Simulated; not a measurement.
# Bi6Dy8, PBE: a self-consistent calculation at fixed positions

Program: an electronic-structure code (development build), plane waves with its own PAW datasets. The cell is a known structure type with other elements put in, then strained and with its atoms displaced. It was generated, and needn't be a real material.

## Input

Lengths are in Å, energies in eV and positions fractional. Keys for the starting density, mixing and convergence are left out.

```yaml
crystal:
  lattice:
    - [-4.689305, 4.672616, 4.656664]
    - [4.712944, -4.693858, 4.701543]
    - [4.74846, 4.753013, -4.677905]
  atoms:
    - { symbol: Bi, position: [0.251184, 0.626772, 0.371176] }
    - { symbol: Bi, position: [0.375913, 0.237219, 0.619034] }
    - { symbol: Bi, position: [0.735256, 0.86072, 0.123292] }
    - { symbol: Bi, position: [0.123415, 0.746817, 0.866228] }
    - { symbol: Bi, position: [0.618547, 0.382775, 0.254138] }
    - { symbol: Bi, position: [0.873582, 0.126912, 0.753338] }
    - { symbol: Dy, position: [0.142521, 0.144102, 0.149451] }
    - { symbol: Dy, position: [0.843445, 0.484214, 0.005652] }
    - { symbol: Dy, position: [0.485669, 0.99819, 0.343546] }
    - { symbol: Dy, position: [0.988265, 0.833775, 0.485272] }
    - { symbol: Dy, position: [0.358774, 0.510369, 0.009972] }
    - { symbol: Dy, position: [0.646726, 0.638293, 0.64108] }
    - { symbol: Dy, position: [0.988866, 0.332423, 0.499418] }
    - { symbol: Dy, position: [0.502285, 0.006992, 0.851391] }
kpoints:
  mp_grid: { grid: [3, 3, 3], shift: [0.5, 0.0, 0.0] }
magnetization:
  spin_polarized: false
scf:
  occupations: { method: fermi_dirac }
  lower_state_search: "off"
hamiltonian:
  pseudopotentials: { kind: paw }
  xc: pbe
basis:
  ecutwfc: 420
```

## Result

- Free energy: -159206.4760 eV per cell, -11371.8911 eV per atom (its zero depends on the PAW datasets)
- Energy extrapolated to zero smearing: -159203.3143 eV per cell
- Valence electrons: 250
- k-points at the start of the run: 14
- Spin: not polarised

Electrons near each atom are the smooth valence density's integral over a sphere (radii in Å: Bi 1.40, Dy 1.40). The spheres may overlap, only waves up to 11 Å⁻¹ are summed, and the values aren't ionic charges.

| Atom | Electrons |
|---|---|
| Bi 1 | 13.07 |
| Bi 2 | 13.08 |
| Bi 3 | 13.08 |
| Bi 4 | 13.06 |
| Bi 5 | 13.11 |
| Bi 6 | 13.06 |
| Dy 7 | 17.88 |
| Dy 8 | 17.90 |
| Dy 9 | 17.91 |
| Dy 10 | 17.90 |
| Dy 11 | 17.91 |
| Dy 12 | 17.89 |
| Dy 13 | 17.87 |
| Dy 14 | 17.89 |

Long-wave Fourier components of the smooth valence density, as its integral over the cell times exp(-iG·r), in electrons:

| h k l | d, Å | Re | Im |
|---|---|---|---|
| 0 0 1 | 6.719 | -0.59 | -4.53 |
| 0 1 0 | 6.670 | -0.79 | -0.38 |
| 0 1 -1 | 6.656 | -3.10 | -1.63 |
| 1 0 -1 | 6.636 | 0.22 | -0.83 |
| 1 -1 0 | 6.636 | -0.84 | -2.46 |
| 1 0 0 | 6.626 | -2.74 | 2.30 |
| 1 -1 -1 | 4.730 | -1.79 | 6.65 |
| 1 -1 1 | 4.713 | -1.93 | 0.15 |
| 1 1 -1 | 4.679 | 3.98 | -1.15 |
| 0 1 1 | 3.873 | -14.3 | 0.87 |
| 1 0 -2 | 3.865 | 15.9 | 0.85 |
| 0 1 -2 | 3.864 | -18.5 | -5.55 |
| 1 0 1 | 3.859 | -20.7 | 0.42 |
| 1 -2 0 | 3.846 | -20.7 | -2.49 |

This state isn't known to be the ground state.
